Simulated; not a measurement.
# Ca2Ni2Ge2H2, PBE: a self-consistent calculation at fixed positions

Program: an electronic-structure code (development build), plane waves with its own PAW datasets. The cell is disordered. It was generated, and needn't be a real material.

## Input

Lengths are in Å, energies in eV and positions fractional. Keys for the starting density, mixing and convergence are left out.

```yaml
crystal:
  lattice:
    - [5.064322, -0.786787, -0.100506]
    - [-0.355999, 4.937818, 1.017119]
    - [0.271997, 1.068819, 5.255504]
  atoms:
    - { symbol: Ca, position: [0.053019, 0.212724, 0.589073] }
    - { symbol: Ca, position: [0.093107, 0.534265, 0.971388] }
    - { symbol: Ni, position: [0.639776, 0.751356, 0.93849] }
    - { symbol: Ni, position: [0.901525, 0.874682, 0.284128] }
    - { symbol: Ge, position: [0.44559, 0.971058, 0.229299] }
    - { symbol: Ge, position: [0.596611, 0.340788, 0.76412] }
    - { symbol: H, position: [0.287714, 0.996453, 0.912897] }
    - { symbol: H, position: [0.459562, 0.583485, 0.455354] }
kpoints:
  mp_grid: { grid: [4, 4, 4], shift: [0.0, 0.5, 0.0] }
magnetization:
  spin_polarized: false
scf:
  occupations: { method: gaussian, width: 0.1822 }
  lower_state_search: "off"
hamiltonian:
  pseudopotentials: { kind: paw }
  xc: pbe
basis:
  ecutwfc: 420
```

## Result

- Free energy: -23932.8522 eV per cell, -2991.6065 eV per atom (its zero depends on the PAW datasets)
- Energy extrapolated to zero smearing: -23932.8251 eV per cell
- Valence electrons: 86
- k-points at the start of the run: 32
- Spin: not polarised

Electrons near each atom are the smooth valence density's integral over a sphere (radii in Å: Ca 1.40, Ni 1.38, Ge 1.40, H 0.66). The spheres may overlap, only waves up to 11 Å⁻¹ are summed, and the values aren't ionic charges.

| Atom | Electrons |
|---|---|
| Ca 1 | 8.62 |
| Ca 2 | 8.61 |
| Ni 3 | 17.52 |
| Ni 4 | 17.43 |
| Ge 5 | 13.00 |
| Ge 6 | 13.06 |
| H 7 | 0.66 |
| H 8 | 0.62 |

Long-wave Fourier components of the smooth valence density, as its integral over the cell times exp(-iG·r), in electrons:

| h k l | d, Å | Re | Im |
|---|---|---|---|
| 1 0 0 | 4.973 | -5.53 | 16.9 |
| 0 0 1 | 4.926 | 15.0 | -3.89 |
| 0 1 0 | 4.519 | 11.1 | 14.1 |
| 0 1 1 | 4.287 | 11.8 | -9.15 |
| 1 -1 0 | 3.840 | 13.0 | 2.31 |
| 1 0 1 | 3.683 | -16.2 | -3.12 |
| 1 -1 -1 | 3.510 | -3.49 | 4.17 |
| 1 0 -1 | 3.342 | -8.86 | 16.0 |
| 1 1 1 | 3.035 | -4.22 | 6.92 |
| 1 1 0 | 3.002 | -11.6 | 1.37 |
| 0 1 -1 | 2.818 | -22.5 | 38.0 |
| 1 -1 1 | 2.703 | -2.14 | 4.59 |
| 0 1 2 | 2.651 | -32.1 | 4.16 |
| 2 0 0 | 2.486 | 16.8 | -9.67 |

This state isn't known to be the ground state.
